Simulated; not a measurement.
# Rh3Ta, r2SCAN: a self-consistent calculation at fixed positions

Program: an electronic-structure code (development build), plane waves with its own PAW datasets. The cell is a known structure type with other elements put in, at an estimated volume. It was generated, and needn't be a real material.

## Input

Lengths are in Å, energies in eV and positions fractional. Keys for the starting density, mixing and convergence are left out.

```yaml
crystal:
  lattice:
    - [3.826751, 0.0, 0.0]
    - [0.0, 3.826751, 0.0]
    - [0.0, 0.0, 3.826751]
  atoms:
    - { symbol: Rh, position: [0.0, 0.5, 0.5] }
    - { symbol: Rh, position: [0.5, 0.0, 0.5] }
    - { symbol: Rh, position: [0.5, 0.5, 0.0] }
    - { symbol: Ta, position: [0.0, 0.0, 0.0] }
kpoints:
  mp_grid: { grid: [5, 5, 5], shift: [0.0, 0.0, 0.0] }
magnetization:
  spin_polarized: false
scf:
  occupations: { method: tetrahedron }
  lower_state_search: "off"
hamiltonian:
  pseudopotentials: { kind: paw }
  xc: r2scan
basis:
  ecutwfc: 500
```

## Result

- Free energy: -29192.6614 eV per cell, -7298.1654 eV per atom (its zero depends on the PAW datasets)
- Valence electrons: 64
- k-points at the start of the run: 10
- Spin: not polarised

Electrons near each atom are the smooth valence density's integral over a sphere (radii in Å: Rh 1.40, Ta 1.40). The spheres may overlap, only waves up to 11 Å⁻¹ are summed, and the values aren't ionic charges.

| Atom | Electrons |
|---|---|
| Rh 1 | 16.63 |
| Rh 2 | 16.63 |
| Rh 3 | 16.63 |
| Ta 4 | 11.36 |

Long-wave Fourier components of the smooth valence density, as its integral over the cell times exp(-iG·r), in electrons:

| h k l | d, Å | Re | Im |
|---|---|---|---|
| 0 0 1 | 3.827 | -4.38 | 0.00 |
| 0 1 0 | 3.827 | -4.38 | 0.00 |
| 1 0 0 | 3.827 | -4.38 | 0.00 |
| 0 1 1 | 2.706 | -4.04 | 0.00 |
| 0 1 -1 | 2.706 | -4.04 | 0.00 |
| 1 0 1 | 2.706 | -4.04 | 0.00 |
| 1 0 -1 | 2.706 | -4.04 | 0.00 |
| 1 1 0 | 2.706 | -4.04 | 0.00 |
| 1 -1 0 | 2.706 | -4.04 | 0.00 |
| 1 1 1 | 2.209 | 27.1 | 0.00 |
| 1 1 -1 | 2.209 | 27.1 | 0.00 |
| 1 -1 1 | 2.209 | 27.1 | 0.00 |
| 1 -1 -1 | 2.209 | 27.1 | 0.00 |
| 0 0 2 | 1.913 | 21.6 | 0.00 |

This state isn't known to be the ground state.
